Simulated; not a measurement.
# O6W2, LDA with spin-orbit coupling: a self-consistent calculation at fixed positions

Program: an electronic-structure code (development build), plane waves with its own PAW datasets. The cell is strained, with displaced atoms. It was generated, and needn't be a real material.

## Input

Lengths are in Å, energies in eV and positions fractional. Keys for the starting density, mixing and convergence are left out.

```yaml
crystal:
  lattice:
    - [5.45633182, 0.02059329, -0.04505128]
    - [0.02059329, 5.63903247, 0.02794584]
    - [-0.03035571, 0.01883, 3.75172367]
  atoms:
    - { symbol: O, position: [0.23834884, 0.26085672, 0.46803818] }
    - { symbol: O, position: [0.74186471, 0.74718577, 0.52447914] }
    - { symbol: W, position: [0.25564814, 0.24921948, 0.94486471], spin: 1, spin_axis: [1.0, 0.0, 0.0] }
    - { symbol: W, position: [0.73573853, 0.74483959, 0.09131397], spin: 1, spin_axis: [-0.5, 0.86602, 0.0] }
    - { symbol: O, position: [0.99275844, 0.00355869, 0.98389473] }
    - { symbol: O, position: [0.49902783, 0.01063928, 0.98849684] }
    - { symbol: O, position: [0.47436673, 0.49743124, 0.97242024] }
    - { symbol: O, position: [0.00153268, 0.49885107, 0.97161142] }
kpoints:
  mp_grid: { grid: [4, 3, 5], shift: [0.5, 0.0, 0.5] }
magnetization:
  noncollinear: true
  spin_orbit: true
scf:
  occupations: { method: cold, width: 0.0831 }
hamiltonian:
  pseudopotentials: { kind: paw_fr }
  xc: lda
basis:
  ecutwfc: 420
```

## Result

- Free energy: -23638.5946 eV per cell, -2954.8243 eV per atom (its zero depends on the PAW datasets)
- Energy extrapolated to zero smearing: -23638.5946 eV per cell
- Valence electrons: 64
- k-points at the start of the run: 60
- Spin: spinor wavefunctions, with every site's spin moment under 0.01 μB

Electrons near each atom are the smooth valence density's integral over a sphere (radii in Å: O 0.95, W 1.40). The spheres may overlap, only waves up to 11 Å⁻¹ are summed, and the values aren't ionic charges.

| Atom | Electrons |
|---|---|
| O 1 | 5.83 |
| O 2 | 5.95 |
| W 3 | 13.58 |
| W 4 | 13.42 |
| O 5 | 5.61 |
| O 6 | 5.72 |
| O 7 | 5.72 |
| O 8 | 5.64 |

Long-wave Fourier components of the smooth valence density, as its integral over the cell times exp(-iG·r), in electrons:

| h k l | d, Å | Re | Im |
|---|---|---|---|
| 0 1 0 | 5.639 | -0.78 | -0.71 |
| 1 0 0 | 5.456 | -1.08 | -0.84 |
| 1 1 0 | 3.936 | -28.0 | 0.18 |
| 1 -1 0 | 3.906 | 27.8 | 1.81 |
| 0 0 1 | 3.751 | 25.4 | 0.61 |
| 0 1 1 | 3.138 | 5.34 | -1.88 |
| 1 0 -1 | 3.115 | -5.91 | -1.66 |
| 0 1 -1 | 3.109 | -4.68 | -0.62 |
| 1 0 1 | 3.068 | 4.12 | -0.99 |
| 0 2 0 | 2.819 | -4.63 | -0.61 |
| 1 -1 -1 | 2.731 | 2.79 | 1.39 |
| 2 0 0 | 2.728 | -4.46 | -0.02 |
| 1 1 -1 | 2.722 | -2.49 | -0.67 |
| 1 1 1 | 2.709 | -3.66 | 2.52 |

This state isn't known to be the ground state.
